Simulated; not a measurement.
# Si2As2Ta2, PBE: a self-consistent calculation at fixed positions

Program: an electronic-structure code (development build), plane waves with its own PAW datasets. The cell matches entry 9008349 of the Crystallography Open Database, at 1.000 times its volume per atom.

## Input

Lengths are in Å, energies in eV and positions fractional. Keys for the starting density, mixing and convergence are left out.

```yaml
crystal:
  lattice:
    - [3.498929, 0.0, 0.0]
    - [0.0, 3.498929, 0.0]
    - [0.0, 0.0, 7.856841]
  atoms:
    - { symbol: Si, position: [0.0, 0.0, 0.0] }
    - { symbol: Si, position: [0.5, 0.5, 0.0] }
    - { symbol: As, position: [0.5, 0.0, 0.609] }
    - { symbol: As, position: [0.0, 0.5, 0.391] }
    - { symbol: Ta, position: [0.5, 0.0, 0.256] }
    - { symbol: Ta, position: [0.0, 0.5, 0.744] }
kpoints:
  mp_grid: { grid: [5, 5, 3], shift: [0.5, 0.5, 0.0] }
magnetization:
  spin_polarized: false
scf:
  occupations: { method: fermi_dirac }
  lower_state_search: "off"
hamiltonian:
  pseudopotentials: { kind: paw }
  xc: pbe
basis:
  ecutwfc: 420
```

## Result

- Free energy: -30851.4745 eV per cell, -5141.9124 eV per atom (its zero depends on the PAW datasets)
- Energy extrapolated to zero smearing: -30851.4564 eV per cell
- Valence electrons: 64
- k-points at the start of the run: 12
- Spin: not polarised

Electrons near each atom are the smooth valence density's integral over a sphere (radii in Å: Si 1.40, As 1.40, Ta 1.40). The spheres may overlap, only waves up to 11 Å⁻¹ are summed, and the values aren't ionic charges.

| Atom | Electrons |
|---|---|
| Si 1 | 3.83 |
| Si 2 | 3.83 |
| As 3 | 14.31 |
| As 4 | 14.31 |
| Ta 5 | 11.35 |
| Ta 6 | 11.35 |

Long-wave Fourier components of the smooth valence density, as its integral over the cell times exp(-iG·r), in electrons:

| h k l | d, Å | Re | Im |
|---|---|---|---|
| 0 0 1 | 7.857 | -15.9 | 0.00 |
| 0 0 2 | 3.928 | -8.52 | 0.00 |
| 0 1 1 | 3.196 | 0.00 | -0.88 |
| 0 1 -1 | 3.196 | 0.00 | 0.88 |
| 1 0 1 | 3.196 | 0.00 | 0.88 |
| 1 0 -1 | 3.196 | 0.00 | -0.88 |
| 0 0 3 | 2.619 | 10.9 | 0.00 |
| 0 1 2 | 2.613 | 0.00 | -17.1 |
| 0 1 -2 | 2.613 | 0.00 | 17.1 |
| 1 0 2 | 2.613 | 0.00 | 17.1 |
| 1 0 -2 | 2.613 | 0.00 | -17.1 |
| 1 1 0 | 2.474 | -26.5 | 0.00 |
| 1 -1 0 | 2.474 | -26.5 | 0.00 |
| 1 1 1 | 2.360 | 14.1 | 0.00 |

This state isn't known to be the ground state.
